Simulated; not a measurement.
# HfKFe2O5, PBE: a self-consistent calculation at fixed positions

Program: an electronic-structure code (development build), plane waves with its own PAW datasets. The cell is a known structure type with other elements put in, at an estimated volume. It was generated, and needn't be a real material.

## Input

Lengths are in Å, energies in eV and positions fractional. Keys for the starting density, mixing and convergence are left out.

```yaml
crystal:
  lattice:
    - [3.901624, 0.0, 0.0]
    - [0.0, 3.897071, 0.0]
    - [0.0, 0.0, 7.516266]
  atoms:
    - { symbol: Hf, position: [0.0, 0.0, 0.5] }
    - { symbol: K, position: [0.0, 0.0, 0.0] }
    - { symbol: Fe, position: [0.5, 0.5, 0.2634] }
    - { symbol: Fe, position: [0.5, 0.5, 0.7366] }
    - { symbol: O, position: [0.5, 0.5, 0.0] }
    - { symbol: O, position: [0.5, 0.0, 0.3153] }
    - { symbol: O, position: [0.5, 0.0, 0.6847] }
    - { symbol: O, position: [0.0, 0.5, 0.3121] }
    - { symbol: O, position: [0.0, 0.5, 0.6879] }
kpoints:
  mp_grid: { grid: [5, 5, 3], shift: [0.5, 0.0, 0.0] }
magnetization:
  spin_polarized: false
scf:
  occupations: { method: gaussian, width: 0.0433 }
  lower_state_search: "off"
hamiltonian:
  pseudopotentials: { kind: paw }
  xc: pbe
basis:
  ecutwfc: 420
```

## Result

- Free energy: -29059.1972 eV per cell, -3228.7997 eV per atom (its zero depends on the PAW datasets)
- Energy extrapolated to zero smearing: -29059.1907 eV per cell
- Valence electrons: 97
- k-points at the start of the run: 18
- Spin: not polarised

Electrons near each atom are the smooth valence density's integral over a sphere (radii in Å: Hf 1.40, K 1.40, Fe 1.40, O 0.95). The spheres may overlap, only waves up to 11 Å⁻¹ are summed, and the values aren't ionic charges.

| Atom | Electrons |
|---|---|
| Hf 1 | 23.58 |
| K 2 | 7.87 |
| Fe 3 | 16.10 |
| Fe 4 | 16.10 |
| O 5 | 5.55 |
| O 6 | 5.65 |
| O 7 | 5.65 |
| O 8 | 5.65 |
| O 9 | 5.65 |

Long-wave Fourier components of the smooth valence density, as its integral over the cell times exp(-iG·r), in electrons:

| h k l | d, Å | Re | Im |
|---|---|---|---|
| 0 0 1 | 7.516 | -21.5 | 0.00 |
| 1 0 0 | 3.902 | -4.73 | 0.00 |
| 0 1 0 | 3.897 | -4.73 | 0.00 |
| 0 0 2 | 3.758 | -8.20 | 0.00 |
| 1 0 1 | 3.463 | -15.7 | 0.00 |
| 1 0 -1 | 3.463 | -15.7 | 0.00 |
| 0 1 1 | 3.460 | -16.0 | 0.00 |
| 0 1 -1 | 3.460 | -16.0 | 0.00 |
| 1 1 0 | 2.757 | 29.8 | 0.00 |
| 1 -1 0 | 2.757 | 29.8 | 0.00 |
| 1 0 2 | 2.707 | 37.3 | 0.00 |
| 1 0 -2 | 2.707 | 37.3 | 0.00 |
| 0 1 2 | 2.705 | 37.8 | 0.00 |
| 0 1 -2 | 2.705 | 37.8 | 0.00 |

This state isn't known to be the ground state.
